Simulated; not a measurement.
# Ba2P2Ag2, PBE: a self-consistent calculation at fixed positions

Program: an electronic-structure code (development build), plane waves with its own PAW datasets. The cell is strained, with displaced atoms. It was generated, and needn't be a real material. It carries a charge of +1 e.

## Input

Lengths are in Å, energies in eV and positions fractional. Keys for the starting density, mixing and convergence are left out.

```yaml
crystal:
  lattice:
    - [2.344714, 4.017547, 0.010067]
    - [-2.300704, 3.992138, 0.096526]
    - [-0.169763, 0.120838, 8.905291]
  atoms:
    - { symbol: Ba, position: [0.97997, 0.00495, 0.992859], spin: 0.1667 }
    - { symbol: Ba, position: [0.974445, 0.040296, 0.497689], spin: 0.1667 }
    - { symbol: P, position: [0.353092, 0.307015, 0.244036], spin: 0.1667 }
    - { symbol: P, position: [0.638245, 0.674577, 0.738176], spin: 0.1667 }
    - { symbol: Ag, position: [0.317229, 0.362852, 0.731762], spin: 0.1667 }
    - { symbol: Ag, position: [0.618256, 0.682823, 0.267133], spin: 0.1667 }
kpoints:
  mp_grid: { grid: [5, 5, 2], shift: [0.5, 0.5, 0.5] }
magnetization:
  spin_polarized: true
scf:
  occupations: { method: fermi_dirac, width: 0.0349 }
hamiltonian:
  pseudopotentials: { kind: paw }
  xc: pbe
basis:
  ecutwfc: 420
total_charge: 1.0
```

## Result

- Free energy: -28604.7694 eV per cell, -4767.4616 eV per atom (its zero depends on the PAW datasets)
- Energy extrapolated to zero smearing: -28604.7585 eV per cell
- Valence electrons: 67
- k-points at the start of the run: 25
- Spin: collinear, with every site's spin moment under 0.01 μB

Electrons near each atom are the smooth valence density's integral over a sphere (radii in Å: Ba 1.40, P 1.39, Ag 1.40). The spheres may overlap, only waves up to 11 Å⁻¹ are summed, and the values aren't ionic charges.

| Atom | Electrons |
|---|---|
| Ba 1 | 7.29 |
| Ba 2 | 7.33 |
| P 3 | 4.27 |
| P 4 | 4.26 |
| Ag 5 | 18.00 |
| Ag 6 | 18.01 |

Long-wave Fourier components of the smooth valence density, as the integral over the cell of the density times exp(-iG·r), in electrons:

| h k l | d, Å | Re | Im |
|---|---|---|---|
| 0 0 1 | 8.898 | -4.19 | 0.24 |
| 0 0 2 | 4.449 | -25.2 | -0.24 |
| 1 0 0 | 4.037 | -10.5 | -2.12 |
| 1 1 0 | 4.003 | -3.36 | -0.88 |
| 0 1 0 | 3.996 | -7.92 | 0.69 |
| 0 1 1 | 3.710 | 20.9 | -2.97 |
| 1 0 -1 | 3.703 | -16.6 | -4.64 |
| 1 1 1 | 3.689 | -20.6 | 0.11 |
| 1 0 1 | 3.650 | 20.3 | 4.72 |
| 1 1 -1 | 3.614 | 22.8 | 2.12 |
| 0 1 -1 | 3.584 | -17.0 | 4.09 |
| 0 1 2 | 3.044 | 17.0 | -1.47 |
| 1 0 -2 | 3.019 | 27.6 | 4.10 |
| 1 1 2 | 3.017 | 22.7 | 1.66 |

This state isn't known to be the ground state.
